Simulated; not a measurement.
# Tm4S6, PBE: a self-consistent calculation at fixed positions

Program: an electronic-structure code (development build), plane waves with its own PAW datasets. The cell matches entry 9007753 of the Crystallography Open Database, at 1.033 times its volume per atom.

## Input

Lengths are in Å, energies in eV and positions fractional. Keys for the starting density, mixing and convergence are left out.

```yaml
crystal:
  lattice:
    - [6.842158, 0.0, 0.0]
    - [-3.421079, 5.925483, 0.0]
    - [-3.421079, 1.975158, 6.145275]
  atoms:
    - { symbol: Tm, position: [0.35007, 0.64993, 0.05021] }
    - { symbol: Tm, position: [0.14993, 0.85007, 0.44979] }
    - { symbol: Tm, position: [0.64993, 0.35007, 0.94979] }
    - { symbol: Tm, position: [0.85007, 0.14993, 0.55021] }
    - { symbol: S, position: [0.5526, 0.75, 0.75] }
    - { symbol: S, position: [0.25, 0.0526, 0.75] }
    - { symbol: S, position: [0.9474, 0.4474, 0.75] }
    - { symbol: S, position: [0.4474, 0.25, 0.25] }
    - { symbol: S, position: [0.75, 0.9474, 0.25] }
    - { symbol: S, position: [0.0526, 0.5526, 0.25] }
kpoints:
  mp_grid: { grid: [3, 3, 3], shift: [0.0, 0.0, 0.0] }
magnetization:
  spin_polarized: false
scf:
  occupations: { method: fermi_dirac }
  lower_state_search: "off"
hamiltonian:
  pseudopotentials: { kind: paw }
  xc: pbe
basis:
  ecutwfc: 420
```

## Result

- Free energy: -57075.0059 eV per cell, -5707.5006 eV per atom (its zero depends on the PAW datasets)
- Energy extrapolated to zero smearing: -57074.2184 eV per cell
- Valence electrons: 128
- k-points at the start of the run: 6
- Spin: not polarised

Electrons near each atom are the smooth valence density's integral over a sphere (radii in Å: Tm 1.40, S 1.32). The spheres may overlap, only waves up to 11 Å⁻¹ are summed, and the values aren't ionic charges.

| Atom | Electrons |
|---|---|
| Tm 1 | 20.82 |
| Tm 2 | 20.82 |
| Tm 3 | 20.82 |
| Tm 4 | 20.82 |
| S 5 | 5.35 |
| S 6 | 5.35 |
| S 7 | 5.35 |
| S 8 | 5.35 |
| S 9 | 5.35 |
| S 10 | 5.35 |

Long-wave Fourier components of the smooth valence density, as its integral over the cell times exp(-iG·r), in electrons:

| h k l | d, Å | Re | Im |
|---|---|---|---|
| 0 1 1 | 4.984 | -27.1 | 0.00 |
| 1 0 -1 | 4.984 | -27.1 | 0.00 |
| 1 -1 0 | 4.984 | -27.1 | 0.00 |
| 0 1 -1 | 3.638 | -53.5 | 0.00 |
| 1 0 1 | 3.638 | -53.5 | 0.00 |
| 1 -1 -2 | 3.638 | -53.5 | 0.00 |
| 1 1 0 | 3.421 | 57.9 | 0.00 |
| 1 -2 -1 | 3.421 | 57.9 | 0.00 |
| 2 -1 -1 | 3.421 | 57.9 | 0.00 |
| 0 0 2 | 3.073 | 34.9 | 0.00 |
| 1 1 -1 | 2.989 | -13.3 | 0.00 |
| 1 1 1 | 2.989 | 13.3 | 0.00 |
| 1 -2 0 | 2.989 | 13.3 | 0.00 |
| 2 -1 0 | 2.989 | -13.3 | 0.00 |

This state isn't known to be the ground state.
